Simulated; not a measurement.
# Cu2O2S2La2, PBE +U: a self-consistent calculation at fixed positions

Program: an electronic-structure code (development build), plane waves with its own PAW datasets. The cell is a known structure type with other elements put in, then strained and with its atoms displaced. It was generated, and needn't be a real material.

## Input

Lengths are in Å, energies in eV and positions fractional. Keys for the starting density, mixing and convergence are left out.

```yaml
crystal:
  lattice:
    - [3.80935, 0.03057, -0.018953]
    - [0.03057, 3.73367, -0.045538]
    - [-0.042301, -0.101634, 8.642831]
  atoms:
    - { symbol: Cu, position: [0.715187, 0.282375, 0.50275] }
    - { symbol: Cu, position: [0.199324, 0.750077, 0.50751] }
    - { symbol: O, position: [0.772513, 0.267248, 0.994536] }
    - { symbol: O, position: [0.227217, 0.736123, 0.006274] }
    - { symbol: S, position: [0.190681, 0.224176, 0.681877] }
    - { symbol: S, position: [0.743069, 0.764465, 0.320445] }
    - { symbol: La, position: [0.216835, 0.263451, 0.136853] }
    - { symbol: La, position: [0.748842, 0.733459, 0.833863] }
kpoints:
  mp_grid: { grid: [5, 5, 2], shift: [0.0, 0.5, 0.5] }
magnetization:
  spin_polarized: true
scf:
  occupations: { method: fermi_dirac }
hamiltonian:
  pseudopotentials: { kind: paw }
  xc: pbe
  hubbard:
    projectors: all-electron-ortho-atomic
    sites: [{ species: Cu, l: d, u_eff: 4.51 }]
basis:
  ecutwfc: 420
```

## Result

- Free energy: -28698.5039 eV per cell, -3587.3130 eV per atom (its zero depends on the PAW datasets)
- Energy extrapolated to zero smearing: -28698.5039 eV per cell
- Valence electrons: 84
- k-points at the start of the run: 25
- Spin: collinear, with every site's spin moment under 0.01 μB

Electrons near each atom are the smooth valence density's integral over a sphere (radii in Å: Cu 1.40, O 0.95, S 1.32, La 1.40). The spheres may overlap, only waves up to 11 Å⁻¹ are summed, and the values aren't ionic charges.

| Atom | Electrons |
|---|---|
| Cu 1 | 18.70 |
| Cu 2 | 18.75 |
| O 3 | 5.81 |
| O 4 | 5.80 |
| S 5 | 5.56 |
| S 6 | 5.44 |
| La 7 | 8.66 |
| La 8 | 8.41 |

Long-wave Fourier components of the smooth valence density, as the integral over the cell of the density times exp(-iG·r), in electrons:

| h k l | d, Å | Re | Im |
|---|---|---|---|
| 0 0 1 | 8.641 | -18.4 | 2.15 |
| 0 0 2 | 4.320 | 34.2 | -2.90 |
| 1 0 0 | 3.809 | 5.32 | 0.77 |
| 0 1 0 | 3.732 | -4.35 | 0.34 |
| 1 0 -1 | 3.498 | 2.52 | -1.88 |
| 1 0 1 | 3.473 | -2.21 | -0.71 |
| 0 1 -1 | 3.457 | 3.66 | -1.17 |
| 0 1 1 | 3.397 | -1.05 | -1.09 |
| 0 0 3 | 2.880 | -21.9 | 0.61 |
| 1 0 -2 | 2.871 | 14.0 | 0.96 |
| 0 1 -2 | 2.858 | 5.18 | -0.92 |
| 1 0 2 | 2.844 | -9.83 | -2.72 |
| 0 1 2 | 2.792 | -12.5 | -0.95 |
| 1 1 0 | 2.688 | 24.6 | 2.67 |

This state isn't known to be the ground state.
